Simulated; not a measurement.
# SiCo2Fe, PBE: a self-consistent calculation at fixed positions

Program: an electronic-structure code (development build), plane waves with its own PAW datasets. The cell is a known structure type with other elements put in, then strained and with its atoms displaced. It was generated, and needn't be a real material.

## Input

Lengths are in Å, energies in eV and positions fractional. Keys for the starting density, mixing and convergence are left out.

```yaml
crystal:
  lattice:
    - [-0.003298, 2.966649, 2.857119]
    - [2.849854, 0.027027, 2.826795]
    - [2.841287, 2.927758, 0.035593]
  atoms:
    - { symbol: Si, position: [0.519599, 0.479492, 0.490488] }
    - { symbol: Co, position: [0.244086, 0.231359, 0.279732] }
    - { symbol: Co, position: [0.710455, 0.785222, 0.75426] }
    - { symbol: Fe, position: [0.974508, 0.967375, 0.038349] }
kpoints:
  mp_grid: { grid: [5, 6, 6], shift: [0.0, 0.5, 0.0] }
magnetization:
  spin_polarized: false
scf:
  occupations: { method: fermi_dirac }
  lower_state_search: "off"
hamiltonian:
  pseudopotentials: { kind: paw }
  xc: pbe
basis:
  ecutwfc: 420
```

## Result

- Free energy: -15368.5871 eV per cell, -3842.1468 eV per atom (its zero depends on the PAW datasets)
- Energy extrapolated to zero smearing: -15368.3986 eV per cell
- Valence electrons: 54
- k-points at the start of the run: 90
- Spin: not polarised

Electrons near each atom are the smooth valence density's integral over a sphere (radii in Å: Si 1.40, Co 1.39, Fe 1.40). The spheres may overlap, only waves up to 11 Å⁻¹ are summed, and the values aren't ionic charges.

| Atom | Electrons |
|---|---|
| Si 1 | 3.67 |
| Co 2 | 16.93 |
| Co 3 | 16.98 |
| Fe 4 | 15.93 |

Long-wave Fourier components of the smooth valence density, as the integral over the cell of the density times exp(-iG·r), in electrons:

| h k l | d, Å | Re | Im |
|---|---|---|---|
| 1 0 0 | 3.338 | 7.81 | 1.73 |
| 1 1 1 | 3.333 | 11.1 | 1.40 |
| 0 1 0 | 3.292 | 14.9 | 2.03 |
| 0 0 1 | 3.279 | 8.23 | -2.74 |
| 1 0 1 | 2.933 | -12.2 | -1.89 |
| 0 1 1 | 2.847 | -12.2 | 3.70 |
| 1 1 0 | 2.824 | -13.1 | 1.77 |
| 2 1 1 | 2.058 | 27.6 | 4.86 |
| 1 -1 0 | 2.047 | 26.9 | 3.23 |
| 1 1 2 | 2.039 | 27.7 | -3.35 |
| 0 1 -1 | 2.011 | 26.1 | 4.64 |
| 1 2 1 | 2.007 | 26.8 | 1.42 |
| 1 0 -1 | 2.003 | 26.2 | 7.98 |
| 2 0 1 | 1.771 | 12.3 | 1.44 |

This state isn't known to be the ground state. Spin polarisation was switched off, and a magnetic state may lie much lower.
